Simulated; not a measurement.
# Au2Ho2I6, PBE: a self-consistent calculation at fixed positions

Program: an electronic-structure code (development build), plane waves with its own PAW datasets. The cell is a known structure type with other elements put in, at an estimated volume. It was generated, and needn't be a real material.

## Input

Lengths are in Å, energies in eV and positions fractional. Keys for the starting density, mixing and convergence are left out.

```yaml
crystal:
  lattice:
    - [3.29717851, 3.8783652, 5.77149915]
    - [3.29717851, -3.8783652, 5.77149915]
    - [8.53220898, 0.0, 0.0]
  atoms:
    - { symbol: Au, position: [0.0, 0.0, 0.0], spin: 0.0 }
    - { symbol: Au, position: [0.5, 0.5, 0.5], spin: 0.0 }
    - { symbol: Ho, position: [0.7328, 0.7328, 0.7643], spin: 4.0 }
    - { symbol: Ho, position: [0.2672, 0.2672, 0.2357], spin: 4.0 }
    - { symbol: I, position: [0.27012, 0.80132, 0.18228], spin: 0.0 }
    - { symbol: I, position: [0.19868, 0.72988, 0.81772], spin: 0.0 }
    - { symbol: I, position: [0.72988, 0.19868, 0.81772], spin: 0.0 }
    - { symbol: I, position: [0.80132, 0.27012, 0.18228], spin: 0.0 }
    - { symbol: I, position: [0.71716, 0.71716, 0.35074], spin: 0.0 }
    - { symbol: I, position: [0.28284, 0.28284, 0.64926], spin: 0.0 }
kpoints:
  mp_grid: { grid: [3, 3, 3], shift: [0.0, 0.0, 0.5] }
magnetization:
  spin_polarized: true
scf:
  occupations: { method: methfessel_paxton, width: 0.0196 }
hamiltonian:
  pseudopotentials: { kind: paw }
  xc: pbe
basis:
  ecutwfc: 420
```

## Result

- Free energy: -94018.3393 eV per cell, -9401.8339 eV per atom (its zero depends on the PAW datasets)
- Energy extrapolated to zero smearing: -94018.3394 eV per cell
- Valence electrons: 182
- k-points at the start of the run: 14 (the crystal's symmetry wasn't imposed)
- Spin: collinear
- Total spin moment of the cell: about 6.3 μB

Electrons near each atom are the smooth valence density's integral over a sphere (radii in Å: Au 1.40, Ho 1.40, I 1.40). The spheres may overlap, only waves up to 11 Å⁻¹ are summed, and the values aren't ionic charges. The spin moments are the program's own, from other spheres that don't overlap.

| Atom | Electrons | Spin moment, μB |
|---|---|---|
| Au 1 | 18.10 | 0.03 |
| Au 2 | 17.96 | 0.01 |
| Ho 3 | 18.76 | 3.05 |
| Ho 4 | 18.76 | 3.05 |
| I 5 | 15.15 | 0.01 |
| I 6 | 15.15 | 0.01 |
| I 7 | 15.15 | 0.01 |
| I 8 | 15.15 | 0.01 |
| I 9 | 15.15 | 0.00 |
| I 10 | 15.15 | 0.00 |

Long-wave Fourier components of the smooth valence density, as its integral over the cell times exp(-iG·r), in electrons:

| h k l | d, Å | Re | Im |
|---|---|---|---|
| 0 0 1 | 7.409 | 10.6 | 0.00 |
| 1 0 0 | 6.438 | -4.47 | 0.00 |
| 0 1 0 | 6.438 | -4.48 | 0.00 |
| 1 1 1 | 6.320 | 9.69 | 0.00 |
| 1 1 0 | 5.771 | 23.8 | 0.00 |
| 1 0 1 | 5.703 | 24.6 | 0.00 |
| 0 1 1 | 5.703 | 24.6 | 0.00 |
| 1 0 -1 | 4.305 | 47.5 | 0.00 |
| 0 1 -1 | 4.305 | 47.5 | 0.00 |
| 1 1 2 | 4.207 | 31.3 | 0.00 |
| 1 -1 0 | 3.878 | 35.7 | 0.00 |
| 2 1 1 | 3.847 | 32.8 | 0.00 |
| 1 2 1 | 3.847 | 32.8 | 0.00 |
| 1 1 -1 | 3.741 | 47.9 | 0.00 |

This state isn't known to be the ground state. An open f shell has many self-consistent states, and a run often ends in a higher one.
